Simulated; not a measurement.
# Ni2Ta, a composed functional +U: a self-consistent calculation at fixed positions

Program: an electronic-structure code (development build), plane waves with its own PAW datasets. The cell is a crystal's, with a point defect. It was generated, and needn't be a real material.

## Input

Lengths are in Å, energies in eV and positions fractional. Keys for the starting density, mixing and convergence are left out.

```yaml
crystal:
  lattice:
    - [-0.14847, 3.223933, 3.053216]
    - [3.05991, -0.020643, 2.925389]
    - [2.953444, 2.98964, 0.085823]
  atoms:
    - { symbol: Ni, position: [0.294084, 0.219841, 0.270283] }
    - { symbol: Ni, position: [0.669603, 0.816251, 0.774712] }
    - { symbol: Ta, position: [0.49359, 0.558783, 0.48133] }
kpoints:
  mp_grid: { grid: [5, 5, 5], shift: [0.5, 0.5, 0.0] }
magnetization:
  spin_polarized: false
scf:
  occupations: { method: fermi_dirac }
  lower_state_search: "off"
hamiltonian:
  pseudopotentials: { kind: paw }
  xc: { exchange: rpbe, correlation: pbe }
  hubbard: { projectors: atomic, sites: [{ species: Ni, l: d, u_eff: 1.27 }] }
basis:
  ecutwfc: 420
```

## Result

- Free energy: -21631.2593 eV per cell, -7210.4198 eV per atom (its zero depends on the PAW datasets)
- Energy extrapolated to zero smearing: -21631.2066 eV per cell
- Valence electrons: 49
- k-points at the start of the run: 63
- Spin: not polarised

Electrons near each atom are the smooth valence density's integral over a sphere (radii in Å: Ni 1.38, Ta 1.40). The spheres may overlap, only waves up to 11 Å⁻¹ are summed, and the values aren't ionic charges.

| Atom | Electrons |
|---|---|
| Ni 1 | 17.66 |
| Ni 2 | 17.67 |
| Ta 3 | 11.12 |

Eigenvalues of the Hubbard occupation matrices (for one spin):

- Ni 1 3d: 0.89 0.90 0.91 0.93 0.93
- Ni 2 3d: 0.89 0.89 0.91 0.93 0.93

Long-wave Fourier components of the smooth valence density, as the integral over the cell of the density times exp(-iG·r), in electrons:

| h k l | d, Å | Re | Im |
|---|---|---|---|
| 1 0 0 | 3.708 | -19.3 | -1.61 |
| 0 1 0 | 3.505 | 1.64 | 1.75 |
| 1 1 1 | 3.485 | -5.18 | 1.27 |
| 0 0 1 | 3.354 | -6.72 | -0.91 |
| 1 0 1 | 3.103 | -19.0 | 1.81 |
| 0 1 1 | 3.073 | -18.8 | 4.90 |
| 1 1 0 | 2.941 | -20.8 | -2.12 |
| 1 -1 0 | 2.278 | 21.3 | 5.73 |
| 2 1 1 | 2.213 | 24.4 | -1.27 |
| 1 0 -1 | 2.135 | 23.6 | 4.83 |
| 1 2 1 | 2.115 | 23.8 | -7.43 |
| 1 1 2 | 2.100 | 24.6 | -6.41 |
| 0 1 -1 | 2.064 | 23.8 | -1.10 |
| 2 0 1 | 1.946 | 11.0 | 0.55 |

This state isn't known to be the ground state. Spin polarisation was switched off, and a magnetic state may lie much lower.
